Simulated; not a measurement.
# B2N3Ce3Co2, PBE: a self-consistent calculation at fixed positions

Program: an electronic-structure code (development build), plane waves with its own PAW datasets. The cell is a known structure type with other elements put in, then strained and with its atoms displaced. It was generated, and needn't be a real material.

## Input

Lengths are in Å, energies in eV and positions fractional. Keys for the starting density, mixing and convergence are left out.

```yaml
crystal:
  lattice:
    - [-0.164725, 3.734594, -0.073703]
    - [3.692527, -0.164725, 0.008395]
    - [1.740132, 1.993622, -10.148123]
  atoms:
    - { symbol: B, position: [0.205186, 0.20083, 0.607885] }
    - { symbol: B, position: [0.787225, 0.788359, 0.40241] }
    - { symbol: "N", position: [0.128917, 0.126641, 0.769194] }
    - { symbol: "N", position: [0.903068, 0.890509, 0.230433] }
    - { symbol: Ce, position: [0.359224, 0.381859, 0.255191] }
    - { symbol: Ce, position: [0.634381, 0.639599, 0.748239] }
    - { symbol: "N", position: [0.496749, 0.50625, 0.000203] }
    - { symbol: Ce, position: [0.998346, 0.979245, 0.995995] }
    - { symbol: Co, position: [0.257138, 0.73615, 0.495961] }
    - { symbol: Co, position: [0.722676, 0.245403, 0.506051] }
kpoints:
  mp_grid: { grid: [5, 5, 2], shift: [0.5, 0.5, 0.0] }
magnetization:
  spin_polarized: false
scf:
  occupations: { method: fermi_dirac }
  lower_state_search: "off"
hamiltonian:
  pseudopotentials: { kind: paw }
  xc: pbe
basis:
  ecutwfc: 420
```

## Result

- Free energy: -31452.7329 eV per cell, -3145.2733 eV per atom (its zero depends on the PAW datasets)
- Energy extrapolated to zero smearing: -31452.4983 eV per cell
- Valence electrons: 91
- k-points at the start of the run: 26
- Spin: not polarised

Electrons near each atom are the smooth valence density's integral over a sphere (radii in Å: B 1.15, N 1.02, Ce 1.40, Co 1.39). The spheres may overlap, only waves up to 11 Å⁻¹ are summed, and the values aren't ionic charges.

| Atom | Electrons |
|---|---|
| B 1 | 3.12 |
| B 2 | 3.00 |
| N 3 | 4.91 |
| N 4 | 4.83 |
| Ce 5 | 9.37 |
| Ce 6 | 9.40 |
| N 7 | 4.72 |
| Ce 8 | 9.47 |
| Co 9 | 17.13 |
| Co 10 | 17.14 |

Long-wave Fourier components of the smooth valence density, as its integral over the cell times exp(-iG·r), in electrons:

| h k l | d, Å | Re | Im |
|---|---|---|---|
| 0 0 1 | 10.109 | -21.0 | 0.62 |
| 0 0 2 | 5.055 | 19.2 | 0.29 |
| 1 0 1 | 3.686 | 2.22 | -0.42 |
| 1 0 0 | 3.634 | -1.96 | -0.94 |
| 0 1 0 | 3.623 | -0.38 | 1.19 |
| 0 1 1 | 3.621 | 2.36 | 1.55 |
| 0 0 3 | 3.370 | -18.2 | 0.78 |
| 1 0 2 | 3.314 | 0.80 | 0.71 |
| 0 1 -1 | 3.234 | 2.45 | 0.32 |
| 0 1 2 | 3.228 | -0.16 | 0.59 |
| 1 0 -1 | 3.204 | 6.75 | 0.62 |
| 1 0 3 | 2.795 | 3.45 | 0.63 |
| 1 -1 0 | 2.741 | -0.28 | -0.04 |
| 0 1 -2 | 2.725 | 3.11 | 0.81 |

This state isn't known to be the ground state.
